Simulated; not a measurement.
# Ge2I4Cl, a composed functional: a self-consistent calculation at fixed positions

Program: an electronic-structure code (development build), plane waves with its own PAW datasets. The cell is a crystal's, with a point defect. It was generated, and needn't be a real material.

## Input

Lengths are in Å, energies in eV and positions fractional. Keys for the starting density, mixing and convergence are left out.

```yaml
crystal:
  lattice:
    - [6.362471, 3.656412, -0.019408]
    - [-2.150476, 3.707771, 0.032415]
    - [2.064024, 3.718489, 6.965935]
  atoms:
    - { symbol: Ge, position: [0.963872, 0.931983, 0.022165] }
    - { symbol: Ge, position: [0.467777, 0.466663, 0.040415] }
    - { symbol: I, position: [0.02933, 0.234859, 0.253613] }
    - { symbol: I, position: [0.517193, 0.883787, 0.239849] }
    - { symbol: I, position: [0.361109, 0.589806, 0.747504] }
    - { symbol: I, position: [0.830231, 0.144449, 0.71872] }
    - { symbol: Cl, position: [0.226079, 0.144252, 0.466406] }
kpoints:
  mp_grid: { grid: [3, 5, 3], shift: [0.0, 0.5, 0.5] }
magnetization:
  spin_polarized: false
scf:
  occupations: { method: gaussian, width: 0.133 }
  lower_state_search: "off"
hamiltonian:
  pseudopotentials: { kind: paw }
  xc: { exchange: r2scan, correlation: pbesol }
total_charge: -1
basis:
  ecutwfc: 500
```

## Result

- Free energy: -39844.5309 eV per cell, -5692.0758 eV per atom (its zero depends on the PAW datasets)
- Energy extrapolated to zero smearing: -39844.5309 eV per cell
- Valence electrons: 104
- k-points at the start of the run: 23
- Spin: not polarised

Electrons near each atom are the smooth valence density's integral over a sphere (radii in Å: Ge 1.40, I 1.40, Cl 1.28). The spheres may overlap, only waves up to 11 Å⁻¹ are summed, and the values aren't ionic charges.

| Atom | Electrons |
|---|---|
| Ge 1 | 12.54 |
| Ge 2 | 12.67 |
| I 3 | 15.18 |
| I 4 | 15.20 |
| I 5 | 15.16 |
| I 6 | 15.16 |
| Cl 7 | 6.42 |

Long-wave Fourier components of the smooth valence density, as its integral over the cell times exp(-iG·r), in electrons:

| h k l | d, Å | Re | Im |
|---|---|---|---|
| 0 0 1 | 6.959 | 16.3 | -6.28 |
| 1 0 0 | 6.505 | -1.75 | -5.20 |
| 1 0 1 | 6.477 | -7.20 | 2.83 |
| 0 1 1 | 4.114 | -6.15 | -4.13 |
| 0 1 0 | 4.079 | 9.84 | -8.84 |
| 1 0 -1 | 3.930 | 0.66 | 4.06 |
| 1 0 2 | 3.912 | 9.62 | -0.85 |
| 1 -1 0 | 3.707 | 17.3 | 38.4 |
| 1 1 1 | 3.695 | -5.06 | 43.5 |
| 2 0 1 | 3.669 | -1.97 | -25.9 |
| 0 0 2 | 3.479 | -21.7 | -11.8 |
| 1 -1 -1 | 3.293 | 19.1 | 1.25 |
| 1 1 2 | 3.277 | 7.76 | 7.96 |
| 2 0 0 | 3.253 | 27.4 | 20.7 |

This state isn't known to be the ground state.
